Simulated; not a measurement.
# Ni2O4H4, a composed functional: a self-consistent calculation at fixed positions

Program: an electronic-structure code (development build), plane waves with its own PAW datasets. The cell is disordered. It was generated, and needn't be a real material.

## Input

Lengths are in Å, energies in eV and positions fractional. Keys for the starting density, mixing and convergence are left out.

```yaml
crystal:
  lattice:
    - [4.734746, -0.607434, -0.770023]
    - [0.550479, 4.590313, 0.479374]
    - [0.142346, 0.098646, 3.532868]
  atoms:
    - { symbol: Ni, position: [0.102048, 0.087012, 0.480704] }
    - { symbol: Ni, position: [0.704094, 0.244578, 0.869678] }
    - { symbol: O, position: [0.811761, 0.675482, 0.450301] }
    - { symbol: O, position: [0.53904, 0.961858, 0.386522] }
    - { symbol: O, position: [0.26496, 0.369479, 0.96441] }
    - { symbol: O, position: [0.023039, 0.65771, 0.039965] }
    - { symbol: H, position: [0.491594, 0.616984, 0.831485] }
    - { symbol: H, position: [0.213855, 0.66141, 0.477295] }
    - { symbol: H, position: [0.43774, 0.895289, 0.820691] }
    - { symbol: H, position: [0.724759, 0.792946, 0.837105] }
kpoints:
  mp_grid: { grid: [4, 4, 5], shift: [0.0, 0.0, 0.5] }
magnetization:
  spin_polarized: false
scf:
  occupations: { method: fermi_dirac, width: 0.0822 }
  lower_state_search: "off"
hamiltonian:
  pseudopotentials: { kind: paw }
  xc: { exchange: r2scan, correlation: pbe }
basis:
  ecutwfc: 500
```

## Result

- Free energy: -14006.1915 eV per cell, -1400.6191 eV per atom (its zero depends on the PAW datasets)
- Energy extrapolated to zero smearing: -14006.1049 eV per cell
- Valence electrons: 64
- k-points at the start of the run: 42
- Spin: not polarised

Electrons near each atom are the smooth valence density's integral over a sphere (radii in Å: Ni 1.38, O 0.95, H 0.66). The spheres may overlap, only waves up to 11 Å⁻¹ are summed, and the values aren't ionic charges.

| Atom | Electrons |
|---|---|
| Ni 1 | 17.07 |
| Ni 2 | 17.10 |
| O 3 | 5.39 |
| O 4 | 5.41 |
| O 5 | 5.41 |
| O 6 | 5.37 |
| H 7 | 0.53 |
| H 8 | 0.41 |
| H 9 | 0.52 |
| H 10 | 0.49 |

Long-wave Fourier components of the smooth valence density, as its integral over the cell times exp(-iG·r), in electrons:

| h k l | d, Å | Re | Im |
|---|---|---|---|
| 1 0 0 | 4.798 | 8.27 | 5.50 |
| 0 1 0 | 4.605 | 10.1 | -15.1 |
| 0 0 1 | 3.479 | -2.98 | 5.70 |
| 1 -1 0 | 3.336 | -0.22 | -5.82 |
| 1 1 0 | 3.309 | 4.55 | -1.88 |
| 1 0 -1 | 2.994 | -0.68 | 12.2 |
| 0 1 1 | 2.973 | -5.84 | -9.12 |
| 1 0 1 | 2.667 | -16.0 | 4.11 |
| 1 -1 -1 | 2.660 | -20.3 | 7.57 |
| 0 1 -1 | 2.613 | -26.7 | -2.80 |
| 1 1 1 | 2.413 | 1.83 | 30.0 |
| 2 0 0 | 2.399 | -6.12 | -17.6 |
| 1 1 -1 | 2.383 | 8.62 | 8.36 |
| 0 2 0 | 2.303 | -7.27 | -12.2 |

This state isn't known to be the ground state.
